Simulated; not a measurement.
# K4Ag2Tl2, PBEsol with spin-orbit coupling: a self-consistent calculation at fixed positions

Program: an electronic-structure code (development build), plane waves with its own PAW datasets. The cell is a known structure type with other elements put in, then strained and with its atoms displaced. It was generated, and needn't be a real material.

## Input

Lengths are in Å, energies in eV and positions fractional. Keys for the starting density, mixing and convergence are left out.

```yaml
crystal:
  lattice:
    - [5.042177, 4.288737, 0.033741]
    - [5.128356, -4.390063, -0.015152]
    - [-0.011549, -0.035715, -6.180218]
  atoms:
    - { symbol: K, position: [0.689222, 0.936762, 0.781497] }
    - { symbol: K, position: [0.27668, 0.042715, 0.272257] }
    - { symbol: K, position: [0.007259, 0.64843, 0.294865] }
    - { symbol: K, position: [0.042012, 0.302444, 0.749947] }
    - { symbol: Ag, position: [0.475645, 0.549965, 0.974144] }
    - { symbol: Ag, position: [0.544348, 0.49624, 0.464626] }
    - { symbol: Tl, position: [0.242256, 0.739399, 0.782221] }
    - { symbol: Tl, position: [0.805974, 0.200572, 0.175254] }
kpoints:
  mp_grid: { grid: [3, 3, 3], shift: [0.0, 0.5, 0.0] }
magnetization:
  noncollinear: true
  spin_orbit: true
scf:
  occupations: { method: fermi_dirac }
hamiltonian:
  pseudopotentials: { kind: paw_fr }
  xc: pbesol
basis:
  ecutwfc: 420
```

## Result

- Free energy: -43772.2918 eV per cell, -5471.5365 eV per atom (its zero depends on the PAW datasets)
- Energy extrapolated to zero smearing: -43772.2007 eV per cell
- Valence electrons: 100
- k-points at the start of the run: 14
- Spin: spinor wavefunctions, with every site's spin moment under 0.01 μB

Electrons near each atom are the smooth valence density's integral over a sphere (radii in Å: K 1.40, Ag 1.40, Tl 1.40). The spheres may overlap, only waves up to 11 Å⁻¹ are summed, and the values aren't ionic charges.

| Atom | Electrons |
|---|---|
| K 1 | 7.85 |
| K 2 | 7.85 |
| K 3 | 7.85 |
| K 4 | 7.85 |
| Ag 5 | 18.34 |
| Ag 6 | 17.92 |
| Tl 7 | 11.69 |
| Tl 8 | 11.34 |

Long-wave Fourier components of the smooth valence density, as its integral over the cell times exp(-iG·r), in electrons:

| h k l | d, Å | Re | Im |
|---|---|---|---|
| 0 1 0 | 6.667 | -23.8 | 5.36 |
| 1 0 0 | 6.537 | -18.5 | -1.30 |
| 0 0 1 | 6.180 | 5.78 | 0.19 |
| 1 1 0 | 5.085 | 36.8 | -7.33 |
| 0 1 1 | 4.546 | -8.16 | 1.29 |
| 0 1 -1 | 4.518 | 14.6 | 3.07 |
| 1 0 -1 | 4.516 | -8.93 | 0.72 |
| 1 0 1 | 4.466 | 6.65 | -5.17 |
| 1 -1 0 | 4.338 | 7.98 | 9.81 |
| 1 1 -1 | 3.934 | 8.20 | 3.41 |
| 1 1 1 | 3.919 | 4.98 | -0.28 |
| 1 -1 -1 | 3.570 | 14.6 | 16.5 |
| 1 -1 1 | 3.532 | -23.0 | 15.3 |
| 0 2 0 | 3.333 | 13.3 | -13.6 |

This state isn't known to be the ground state.
